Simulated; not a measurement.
# DyAs, PBE: a self-consistent calculation at fixed positions

Program: an electronic-structure code (development build), plane waves with its own PAW datasets. The cell is a slab in vacuum. It was generated, and needn't be a real material.

## Input

Lengths are in Å, energies in eV and positions fractional. Keys for the starting density, mixing and convergence are left out.

```yaml
crystal:
  lattice:
    - [4.104669, 0.0, 0.0]
    - [-0.370877, -6.027456, 0.0]
    - [0.0, 0.0, 13.210676]
  atoms:
    - { symbol: Dy, position: [0.77003, 0.732288, 0.068508] }
    - { symbol: As, position: [0.71646, 0.20505, 0.083428] }
kpoints:
  mp_grid: { grid: [5, 3, 1], shift: [0.0, 0.5, 0.0] }
magnetization:
  spin_polarized: false
scf:
  occupations: { method: methfessel_paxton, width: 0.023 }
  lower_state_search: "off"
hamiltonian:
  pseudopotentials: { kind: paw }
  xc: pbe
basis:
  ecutwfc: 420
```

## Result

- Free energy: -15456.0336 eV per cell, -7728.0168 eV per atom (its zero depends on the PAW datasets)
- Energy extrapolated to zero smearing: -15456.0323 eV per cell
- Valence electrons: 35
- k-points at the start of the run: 8
- Spin: not polarised

Electrons near each atom are the smooth valence density's integral over a sphere (radii in Å: Dy 1.40, As 1.40). The spheres may overlap, only waves up to 11 Å⁻¹ are summed, and the values aren't ionic charges.

| Atom | Electrons |
|---|---|
| Dy 1 | 17.77 |
| As 2 | 13.72 |

Long-wave Fourier components of the smooth valence density, as its integral over the cell times exp(-iG·r), in electrons:

| h k l | d, Å | Re | Im |
|---|---|---|---|
| 0 0 1 | 13.211 | 30.3 | -15.4 |
| 0 0 2 | 6.605 | 18.4 | -25.3 |
| 0 1 0 | 6.027 | 1.97 | 3.80 |
| 0 1 1 | 5.484 | 2.11 | 2.89 |
| 0 1 -1 | 5.484 | 1.01 | 5.10 |
| 0 1 2 | 4.452 | 2.19 | 2.56 |
| 0 1 -2 | 4.452 | -1.01 | 5.91 |
| 0 0 3 | 4.404 | 4.34 | -27.4 |
| 1 0 0 | 4.097 | -0.64 | 26.6 |
| 1 0 1 | 3.913 | 11.4 | 23.7 |
| 1 0 -1 | 3.913 | -12.3 | 22.7 |
| 0 1 3 | 3.556 | 2.61 | 2.35 |
| 0 1 -3 | 3.556 | -3.50 | 5.47 |
| 1 -1 0 | 3.489 | 2.52 | -2.43 |

This state isn't known to be the ground state.
